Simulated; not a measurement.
# NdO6H6, PBE: a self-consistent calculation at fixed positions

Program: an electronic-structure code (development build), plane waves with its own PAW datasets. The cell is a known structure type with other elements put in, then strained and with its atoms displaced. It was generated, and needn't be a real material.

## Input

Lengths are in Å, energies in eV and positions fractional. Keys for the starting density, mixing and convergence are left out.

```yaml
crystal:
  lattice:
    - [5.384649, 3.107098, 1.301812]
    - [-5.450569, 3.180167, 1.3946]
    - [0.03032, -6.32222, 1.427107]
  atoms:
    - { symbol: Nd, position: [0.786184, 0.796622, 0.770524] }
    - { symbol: O, position: [0.222124, 0.180223, 0.464598] }
    - { symbol: O, position: [0.459838, 0.193471, 0.211374] }
    - { symbol: O, position: [0.204046, 0.462195, 0.198585] }
    - { symbol: O, position: [0.945444, 0.549898, 0.947456] }
    - { symbol: O, position: [0.95063, 0.935091, 0.562991] }
    - { symbol: O, position: [0.512296, 0.912546, 0.903364] }
    - { symbol: H, position: [0.178078, 0.607569, 0.158276] }
    - { symbol: H, position: [0.169631, 0.195569, 0.666737] }
    - { symbol: H, position: [0.588979, 0.133042, 0.139642] }
    - { symbol: H, position: [0.436928, 0.944382, 0.4304] }
    - { symbol: H, position: [0.432448, 0.419799, 0.907415] }
    - { symbol: H, position: [0.924489, 0.397533, 0.416803] }
kpoints:
  mp_grid: { grid: [5, 5, 5], shift: [0.0, 0.5, 0.5] }
magnetization:
  spin_polarized: false
scf:
  occupations: { method: fermi_dirac }
  lower_state_search: "off"
hamiltonian:
  pseudopotentials: { kind: paw }
  xc: pbe
basis:
  ecutwfc: 420
```

## Result

- Free energy: -10813.9762 eV per cell, -831.8443 eV per atom (its zero depends on the PAW datasets)
- Energy extrapolated to zero smearing: -10813.7304 eV per cell
- Valence electrons: 56
- k-points at the start of the run: 63
- Spin: not polarised

Electrons near each atom are the smooth valence density's integral over a sphere (radii in Å: Nd 1.40, O 0.95, H 0.66). The spheres may overlap, only waves up to 11 Å⁻¹ are summed, and the values aren't ionic charges.

| Atom | Electrons |
|---|---|
| Nd 1 | 11.28 |
| O 2 | 5.33 |
| O 3 | 5.47 |
| O 4 | 5.55 |
| O 5 | 5.39 |
| O 6 | 5.50 |
| O 7 | 5.45 |
| H 8 | 0.90 |
| H 9 | 0.78 |
| H 10 | 0.83 |
| H 11 | 0.36 |
| H 12 | 0.45 |
| H 13 | 0.36 |

Long-wave Fourier components of the smooth valence density, as its integral over the cell times exp(-iG·r), in electrons:

| h k l | d, Å | Re | Im |
|---|---|---|---|
| 0 1 -1 | 5.485 | 9.97 | -2.10 |
| 1 0 -1 | 5.420 | 11.8 | -1.44 |
| 1 -1 0 | 5.417 | 10.1 | -1.13 |
| 0 0 1 | 3.803 | 3.09 | 3.20 |
| 0 1 0 | 3.788 | 5.14 | 2.51 |
| 1 0 0 | 3.740 | 3.19 | -0.44 |
| 1 1 -2 | 3.155 | -5.51 | -1.76 |
| 1 -2 1 | 3.153 | -7.49 | 2.52 |
| 1 -1 -1 | 3.128 | -12.6 | -5.46 |
| 2 -1 -1 | 3.116 | -3.56 | -0.31 |
| 1 -1 1 | 3.097 | -14.8 | 8.33 |
| 1 1 -1 | 3.083 | -12.4 | 4.96 |
| 0 2 -2 | 2.742 | 9.12 | -2.15 |
| 1 0 -2 | 2.723 | 9.15 | 0.28 |

This state isn't known to be the ground state.
